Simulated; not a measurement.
# Cu2Al2S4, r2SCAN: a self-consistent calculation at fixed positions

Program: an electronic-structure code (development build), plane waves with its own PAW datasets. The cell is disordered. It was generated, and needn't be a real material.

## Input

Lengths are in Å, energies in eV and positions fractional. Keys for the starting density, mixing and convergence are left out.

```yaml
crystal:
  lattice:
    - [5.300475, -0.593271, -0.247284]
    - [0.310535, 4.984535, 0.213043]
    - [0.380439, -0.224355, 5.995845]
  atoms:
    - { symbol: Cu, position: [0.718363, 0.359706, 0.524487] }
    - { symbol: Cu, position: [0.845731, 0.866651, 0.75681] }
    - { symbol: Al, position: [0.816022, 0.411565, 0.052131] }
    - { symbol: Al, position: [0.283449, 0.422716, 0.257602] }
    - { symbol: S, position: [0.417968, 0.106569, 0.915337] }
    - { symbol: S, position: [0.886954, 0.920662, 0.225167] }
    - { symbol: S, position: [0.190672, 0.471972, 0.700236] }
    - { symbol: S, position: [0.27211, 0.929522, 0.482711] }
kpoints:
  mp_grid: { grid: [4, 4, 3], shift: [0.0, 0.0, 0.0] }
magnetization:
  spin_polarized: false
scf:
  occupations: { method: fermi_dirac }
  lower_state_search: "off"
hamiltonian:
  pseudopotentials: { kind: paw }
  xc: r2scan
basis:
  ecutwfc: 500
```

## Result

- Free energy: -17962.6477 eV per cell, -2245.3310 eV per atom (its zero depends on the PAW datasets)
- Energy extrapolated to zero smearing: -17962.5733 eV per cell
- Valence electrons: 68
- k-points at the start of the run: 26
- Spin: not polarised

Electrons near each atom are the smooth valence density's integral over a sphere (radii in Å: Cu 1.40, Al 1.40, S 1.32). The spheres may overlap, only waves up to 11 Å⁻¹ are summed, and the values aren't ionic charges.

| Atom | Electrons |
|---|---|
| Cu 1 | 18.05 |
| Cu 2 | 18.03 |
| Al 3 | 1.71 |
| Al 4 | 1.67 |
| S 5 | 5.07 |
| S 6 | 5.06 |
| S 7 | 5.09 |
| S 8 | 5.07 |

Long-wave Fourier components of the smooth valence density, as the integral over the cell of the density times exp(-iG·r), in electrons:

| h k l | d, Å | Re | Im |
|---|---|---|---|
| 0 0 1 | 6.011 | -16.3 | 19.4 |
| 1 0 0 | 5.331 | 7.17 | 22.9 |
| 0 1 0 | 4.992 | 4.90 | -1.49 |
| 1 0 1 | 4.031 | -8.39 | -5.00 |
| 1 0 -1 | 3.947 | 11.8 | -16.3 |
| 0 1 1 | 3.860 | 3.55 | 14.1 |
| 0 1 -1 | 3.821 | 17.6 | 4.46 |
| 1 -1 0 | 3.741 | 5.00 | -12.0 |
| 1 1 0 | 3.554 | 7.09 | 11.0 |
| 1 -1 1 | 3.186 | 9.83 | 20.1 |
| 1 -1 -1 | 3.166 | 11.5 | 0.95 |
| 1 1 1 | 3.088 | -28.6 | 4.70 |
| 1 1 -1 | 3.031 | -2.17 | 14.5 |
| 0 0 2 | 3.005 | -1.53 | -2.83 |

This state isn't known to be the ground state.
